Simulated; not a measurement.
# Ga4Tb2, PBE +U: a self-consistent calculation at fixed positions

Program: an electronic-structure code (development build), plane waves with its own PAW datasets. The cell is strained, with displaced atoms. It was generated, and needn't be a real material.

## Input

Lengths are in Å, energies in eV and positions fractional. Keys for the starting density, mixing and convergence are left out.

```yaml
crystal:
  lattice:
    - [4.097206, -0.098079, 0.003136]
    - [-2.133542, 3.742711, 0.022462]
    - [0.006025, 0.053304, 7.87254]
  atoms:
    - { symbol: Ga, position: [0.330211, 0.684689, 0.25433] }
    - { symbol: Ga, position: [0.288448, 0.644345, 0.757963] }
    - { symbol: Ga, position: [0.672911, 0.265831, 0.27038] }
    - { symbol: Ga, position: [0.62389, 0.377321, 0.74347] }
    - { symbol: Tb, position: [0.995446, 0.029475, 0.966838], spin: 6.0 }
    - { symbol: Tb, position: [0.000946, 0.972845, 0.504406], spin: 6.0 }
kpoints:
  mp_grid: { grid: [5, 5, 3], shift: [0.5, 0.0, 0.0] }
magnetization:
  spin_polarized: true
scf:
  occupations: { method: gaussian, width: 0.0982 }
hamiltonian:
  pseudopotentials: { kind: paw }
  xc: pbe
  hubbard:
    projectors: all-electron-ortho-atomic
    sites: [{ species: Tb, l: f, u_eff: 5.5 }]
basis:
  ecutwfc: 420
```

## Result

- Free energy: -35020.7878 eV per cell, -5836.7980 eV per atom (its zero depends on the PAW datasets)
- Energy extrapolated to zero smearing: -35020.7774 eV per cell
- Valence electrons: 90
- k-points at the start of the run: 38
- Spin: collinear
- Total spin moment of the cell: about 12.7 μB

Electrons near each atom are the smooth valence density's integral over a sphere (radii in Å: Ga 1.40, Tb 1.40). The spheres may overlap, only waves up to 11 Å⁻¹ are summed, and the values aren't ionic charges. The spin moments are the program's own, from other spheres that don't overlap.

| Atom | Electrons | Spin moment, μB |
|---|---|---|
| Ga 1 | 12.38 | 0.00 |
| Ga 2 | 12.49 | 0.00 |
| Ga 3 | 12.42 | -0.01 |
| Ga 4 | 12.52 | 0.00 |
| Tb 5 | 16.77 | 6.11 |
| Tb 6 | 16.78 | 6.12 |

Long-wave Fourier components of the smooth valence density, as its integral over the cell times exp(-iG·r), in electrons:

| h k l | d, Å | Re | Im |
|---|---|---|---|
| 0 0 1 | 7.872 | -2.15 | 4.15 |
| 0 0 2 | 3.936 | -14.6 | 8.22 |
| 0 1 0 | 3.690 | 7.49 | -0.07 |
| 1 -1 0 | 3.654 | 5.26 | 0.74 |
| 1 0 0 | 3.511 | 6.81 | -2.29 |
| 0 1 1 | 3.359 | -1.24 | -7.92 |
| 0 1 -1 | 3.324 | 1.03 | 2.51 |
| 1 -1 -1 | 3.320 | -3.43 | -4.96 |
| 1 -1 1 | 3.308 | 4.46 | 16.9 |
| 1 0 1 | 3.216 | 3.10 | 1.60 |
| 1 0 -1 | 3.197 | -1.93 | -3.94 |
| 0 1 2 | 2.710 | 36.8 | 2.84 |
| 1 -1 -2 | 2.684 | 38.2 | -1.10 |
| 0 1 -2 | 2.674 | 33.6 | -3.49 |

This state isn't known to be the ground state. An open f shell has many self-consistent states, and a run often ends in a higher one.
